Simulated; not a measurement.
# Li2Ti4O8, PBE +U: a self-consistent calculation at fixed positions

Program: an electronic-structure code (development build), plane waves with its own PAW datasets. The cell is a known structure type with other elements put in, at an estimated volume. It was generated, and needn't be a real material.

## Input

Lengths are in Å, energies in eV and positions fractional. Keys for the starting density, mixing and convergence are left out.

```yaml
crystal:
  lattice:
    - [0.0, 4.22452209, 4.22452209]
    - [4.22452209, 0.0, 4.22452209]
    - [4.22452209, 4.22452209, 0.0]
  atoms:
    - { symbol: Li, position: [0.125, 0.125, 0.125] }
    - { symbol: Li, position: [0.875, 0.875, 0.875] }
    - { symbol: Ti, position: [0.5, 0.5, 0.5], spin: 1.0 }
    - { symbol: Ti, position: [0.0, 0.5, 0.5], spin: -1.0 }
    - { symbol: Ti, position: [0.5, 0.5, 0.0], spin: 1.0 }
    - { symbol: Ti, position: [0.5, 0.0, 0.5], spin: -1.0 }
    - { symbol: O, position: [0.261, 0.261, 0.261] }
    - { symbol: O, position: [0.283, 0.739, 0.739] }
    - { symbol: O, position: [0.261, 0.261, 0.717] }
    - { symbol: O, position: [0.739, 0.283, 0.739] }
    - { symbol: O, position: [0.717, 0.261, 0.261] }
    - { symbol: O, position: [0.739, 0.739, 0.739] }
    - { symbol: O, position: [0.261, 0.717, 0.261] }
    - { symbol: O, position: [0.739, 0.739, 0.283] }
kpoints:
  mp_grid: { grid: [4, 4, 4], shift: [0.0, 0.0, 0.0] }
magnetization:
  spin_polarized: true
scf:
  occupations: { method: fermi_dirac }
hamiltonian:
  pseudopotentials: { kind: paw }
  xc: pbe
  hubbard: { projectors: atomic, sites: [{ species: Ti, l: d, u_eff: 6.01 }] }
total_charge: -1
basis:
  ecutwfc: 420
```

## Result

- Free energy: -14932.6243 eV per cell, -1066.6160 eV per atom (its zero depends on the PAW datasets)
- Energy extrapolated to zero smearing: -14932.6241 eV per cell
- Valence electrons: 103
- k-points at the start of the run: 36 (the crystal's symmetry wasn't imposed)
- Spin: collinear
- Total spin moment of the cell: about -1.0 μB

Electrons near each atom are the smooth valence density's integral over a sphere (radii in Å: Li 1.40, Ti 1.40, O 0.95). The spheres may overlap, only waves up to 11 Å⁻¹ are summed, and the values aren't ionic charges. The spin moments are the program's own, from other spheres that don't overlap.

| Atom | Electrons | Spin moment, μB |
|---|---|---|
| Li 1 | 3.48 | 0.00 |
| Li 2 | 3.48 | 0.00 |
| Ti 3 | 11.77 | 0.69 |
| Ti 4 | 11.76 | -0.69 |
| Ti 5 | 11.62 | -0.04 |
| Ti 6 | 11.76 | -0.69 |
| O 7 | 5.80 | 0.00 |
| O 8 | 5.80 | 0.00 |
| O 9 | 5.82 | 0.01 |
| O 10 | 5.80 | 0.00 |
| O 11 | 5.80 | 0.00 |
| O 12 | 5.80 | 0.00 |
| O 13 | 5.80 | 0.00 |
| O 14 | 5.82 | 0.01 |

Long-wave Fourier components of the smooth valence density, as its integral over the cell times exp(-iG·r), in electrons:

| h k l | d, Å | Re | Im |
|---|---|---|---|
| 0 0 1 | 4.878 | -20.3 | 0.00 |
| 0 1 0 | 4.878 | -20.1 | 0.00 |
| 1 0 0 | 4.878 | -20.1 | 0.00 |
| 1 1 1 | 4.878 | 20.1 | 0.00 |
| 0 1 1 | 4.224 | 0.06 | 0.00 |
| 1 0 1 | 4.224 | 0.06 | 0.00 |
| 1 1 0 | 4.224 | -0.08 | 0.00 |
| 0 1 -1 | 2.987 | 4.57 | 0.00 |
| 1 0 -1 | 2.987 | 4.57 | 0.00 |
| 1 1 2 | 2.987 | -4.62 | 0.00 |
| 1 -1 0 | 2.987 | 4.31 | 0.00 |
| 1 2 1 | 2.987 | -4.24 | 0.00 |
| 2 1 1 | 2.987 | -4.24 | 0.00 |
| 0 1 2 | 2.547 | -13.7 | 0.00 |

This state isn't known to be the ground state.
